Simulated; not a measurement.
# MnV, HSE06: a self-consistent calculation at fixed positions

Program: an electronic-structure code (development build), plane waves with its own PAW datasets. The cell matches entry 1522977 of the Crystallography Open Database, at 1.039 times its volume per atom.

## Input

Lengths are in Å, energies in eV and positions fractional. Keys for the starting density, mixing and convergence are left out.

```yaml
crystal:
  lattice:
    - [2.936811, 0.0, 0.0]
    - [0.0, 2.936811, 0.0]
    - [0.0, 0.0, 2.936811]
  atoms:
    - { symbol: Mn, position: [0.0, 0.0, 0.0], spin: 4.5 }
    - { symbol: V, position: [0.5, 0.5, 0.5], spin: 2.0 }
kpoints:
  mp_grid: { grid: [6, 6, 6], shift: [0, 0, 0] }
magnetization:
  spin_polarized: true
scf:
  occupations: { method: cold, width: 0.1312 }
hamiltonian:
  pseudopotentials: { kind: paw }
  xc: hse06
basis:
  ecutwfc: 420
```

## Result

- Free energy: -6809.1660 eV per cell, -3404.5830 eV per atom (its zero depends on the PAW datasets)
- Energy extrapolated to zero smearing: -6809.1679 eV per cell
- Valence electrons: 28
- k-points at the start of the run: 20
- Spin: collinear
- Total spin moment of the cell: about 0.1 μB

Electrons near each atom are the smooth valence density's integral over a sphere (radii in Å: Mn 1.40, V 1.40). The spheres may overlap, only waves up to 11 Å⁻¹ are summed, and the values aren't ionic charges. The spin moments are the program's own, from other spheres that don't overlap.

| Atom | Electrons | Spin moment, μB |
|---|---|---|
| Mn 1 | 14.85 | 3.27 |
| V 2 | 12.59 | -2.45 |

Long-wave Fourier components of the smooth valence density, as its integral over the cell times exp(-iG·r), in electrons:

| h k l | d, Å | Re | Im |
|---|---|---|---|
| 0 0 1 | 2.937 | 2.03 | 0.00 |
| 0 1 0 | 2.937 | 2.03 | 0.00 |
| 1 0 0 | 2.937 | 2.03 | 0.00 |
| 0 1 1 | 2.077 | 13.7 | 0.00 |
| 0 1 -1 | 2.077 | 13.7 | 0.00 |
| 1 0 1 | 2.077 | 13.7 | 0.00 |
| 1 0 -1 | 2.077 | 13.7 | 0.00 |
| 1 1 0 | 2.077 | 13.7 | 0.00 |
| 1 -1 0 | 2.077 | 13.7 | 0.00 |
| 1 1 1 | 1.696 | 1.58 | 0.00 |
| 1 1 -1 | 1.696 | 1.58 | 0.00 |
| 1 -1 1 | 1.696 | 1.58 | 0.00 |
| 1 -1 -1 | 1.696 | 1.58 | 0.00 |
| 0 0 2 | 1.468 | 8.59 | 0.00 |

This state isn't known to be the ground state.
